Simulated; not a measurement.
# Bi2Ag2K4, r2SCAN0: a self-consistent calculation at fixed positions

Program: an electronic-structure code (development build), plane waves with its own PAW datasets. The cell is strained, with displaced atoms. It was generated, and needn't be a real material.

## Input

Lengths are in Å, energies in eV and positions fractional. Keys for the starting density, mixing and convergence are left out.

```yaml
crystal:
  lattice:
    - [5.136486, 4.088831, -0.007993]
    - [5.093938, -4.035214, -0.005675]
    - [0.008193, 0.001751, -6.081756]
  atoms:
    - { symbol: Bi, position: [0.223596, 0.770588, 0.755359] }
    - { symbol: Bi, position: [0.765659, 0.230922, 0.249177] }
    - { symbol: Ag, position: [0.497534, 0.497024, 0.010561] }
    - { symbol: Ag, position: [0.505247, 0.506724, 0.498153] }
    - { symbol: K, position: [0.678588, 0.970241, 0.727109] }
    - { symbol: K, position: [0.312257, 0.024114, 0.23918] }
    - { symbol: K, position: [0.981481, 0.668953, 0.258309] }
    - { symbol: K, position: [0.029527, 0.319778, 0.765634] }
kpoints:
  mp_grid: { grid: [2, 2, 2], shift: [0, 0, 0] }
magnetization:
  spin_polarized: false
scf:
  occupations: { method: gaussian, width: 0.1449 }
hamiltonian:
  pseudopotentials: { kind: paw }
  xc: r2scan0
basis:
  ecutwfc: 500
```

## Result

The hybrid ran on the mesh above. Its free energy and density were then corrected to a 3×3×3 mesh, by adding the change that an r2SCAN run showed between the two meshes.

- Free energy: -46196.8182 eV per cell, -5774.6023 eV per atom (its zero depends on the PAW datasets)
- Valence electrons: 104
- k-points at the start of the run: 8
- Spin: not polarised

Electrons near each atom are the smooth valence density's integral over a sphere (radii in Å: Bi 1.40, Ag 1.40, K 1.40). The spheres may overlap, only waves up to 11 Å⁻¹ are summed, and the values aren't ionic charges.

| Atom | Electrons |
|---|---|
| Bi 1 | 13.07 |
| Bi 2 | 13.09 |
| Ag 3 | 18.16 |
| Ag 4 | 18.15 |
| K 5 | 7.85 |
| K 6 | 7.85 |
| K 7 | 7.86 |
| K 8 | 7.86 |

Long-wave Fourier components of the smooth valence density, as the integral over the cell of the density times exp(-iG·r), in electrons:

| h k l | d, Å | Re | Im |
|---|---|---|---|
| 1 0 0 | 6.394 | -22.2 | -0.29 |
| 0 1 0 | 6.330 | -23.1 | 0.42 |
| 0 0 1 | 6.082 | 0.24 | -1.41 |
| 1 1 0 | 5.115 | 40.7 | -0.35 |
| 1 0 1 | 4.412 | 12.6 | -0.93 |
| 1 0 -1 | 4.402 | -11.4 | -4.02 |
| 0 1 1 | 4.388 | -13.0 | -0.11 |
| 0 1 -1 | 4.383 | 12.0 | -3.40 |
| 1 -1 0 | 4.062 | 2.63 | -0.45 |
| 1 1 1 | 3.920 | 0.19 | -1.77 |
| 1 1 -1 | 3.909 | 0.87 | 1.40 |
| 1 -1 1 | 3.379 | -16.8 | -0.85 |
| 1 -1 -1 | 3.377 | 16.3 | -0.34 |
| 2 0 0 | 3.197 | 13.2 | -2.67 |

This state isn't known to be the ground state.
